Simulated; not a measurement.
# Na4O8Ga4, PBE: a self-consistent calculation at fixed positions

Program: an electronic-structure code (development build), plane waves with its own PAW datasets. The cell is a slab in vacuum. It was generated, and needn't be a real material.

## Input

Lengths are in Å, energies in eV and positions fractional. Keys for the starting density, mixing and convergence are left out.

```yaml
crystal:
  lattice:
    - [7.301245, 0.0, 0.0]
    - [0.107955, 5.266066, 0.0]
    - [0.0, 0.0, 21.63851249]
  atoms:
    - { symbol: Na, position: [0.846142, 0.035953, 0.58532126] }
    - { symbol: Na, position: [0.164799, 0.505074, 0.54897915] }
    - { symbol: Na, position: [0.379721, 0.524762, 0.42385272] }
    - { symbol: Na, position: [0.622618, 0.026449, 0.45006398] }
    - { symbol: O, position: [0.143131, 0.069186, 0.53681335] }
    - { symbol: O, position: [0.816142, 0.591906, 0.59124506] }
    - { symbol: O, position: [0.706193, 0.612741, 0.48349835] }
    - { symbol: O, position: [0.331224, 0.082971, 0.40589872] }
    - { symbol: O, position: [0.934144, 0.177141, 0.43820349] }
    - { symbol: O, position: [0.084296, 0.654321, 0.46495721] }
    - { symbol: O, position: [0.438383, 0.677133, 0.5770049] }
    - { symbol: O, position: [0.571298, 0.132905, 0.55557724] }
    - { symbol: Ga, position: [0.150285, 0.020645, 0.45935009] }
    - { symbol: Ga, position: [0.861348, 0.499701, 0.43091219] }
    - { symbol: Ga, position: [0.646163, 0.520012, 0.55929789] }
    - { symbol: Ga, position: [0.398045, 0.042223, 0.59410128] }
kpoints:
  mp_grid: { grid: [3, 4, 1], shift: [0.5, 0.5, 0.0] }
magnetization:
  spin_polarized: false
scf:
  occupations: { method: fermi_dirac }
hamiltonian:
  pseudopotentials: { kind: paw }
  xc: pbe
basis:
  ecutwfc: 420
```

## Result

- Free energy: -25614.6627 eV per cell, -1600.9164 eV per atom (its zero depends on the PAW datasets)
- Energy extrapolated to zero smearing: -25614.6129 eV per cell
- Valence electrons: 136
- k-points at the start of the run: 6
- Spin: not polarised

Electrons near each atom are the smooth valence density's integral over a sphere (radii in Å: Na 1.40, O 0.95, Ga 1.40). The spheres may overlap, only waves up to 11 Å⁻¹ are summed, and the values aren't ionic charges.

| Atom | Electrons |
|---|---|
| Na 1 | 8.37 |
| Na 2 | 8.52 |
| Na 3 | 8.24 |
| Na 4 | 8.36 |
| O 5 | 5.70 |
| O 6 | 5.93 |
| O 7 | 5.82 |
| O 8 | 5.60 |
| O 9 | 5.73 |
| O 10 | 5.63 |
| O 11 | 5.71 |
| O 12 | 5.83 |
| Ga 13 | 13.68 |
| Ga 14 | 13.19 |
| Ga 15 | 14.91 |
| Ga 16 | 13.02 |

Long-wave Fourier components of the smooth valence density, as its integral over the cell times exp(-iG·r), in electrons:

| h k l | d, Å | Re | Im |
|---|---|---|---|
| 0 0 1 | 21.639 | -123 | 5.48 |
| 0 0 2 | 10.819 | 89.4 | -8.19 |
| 1 0 0 | 7.300 | -3.73 | 2.45 |
| 0 0 3 | 7.213 | -43.8 | 6.60 |
| 1 0 1 | 6.917 | -2.19 | -10.4 |
| 1 0 -1 | 6.917 | 6.22 | 5.74 |
| 1 0 2 | 6.051 | 9.18 | 16.2 |
| 1 0 -2 | 6.051 | -4.35 | -12.5 |
| 0 0 4 | 5.410 | -1.51 | -1.01 |
| 0 1 0 | 5.266 | 0.98 | -2.42 |
| 1 0 3 | 5.131 | -14.4 | -18.5 |
| 1 0 -3 | 5.131 | -1.01 | 16.9 |
| 0 1 1 | 5.117 | -2.78 | 4.21 |
| 0 1 -1 | 5.117 | 2.47 | -0.49 |

This state isn't known to be the ground state.
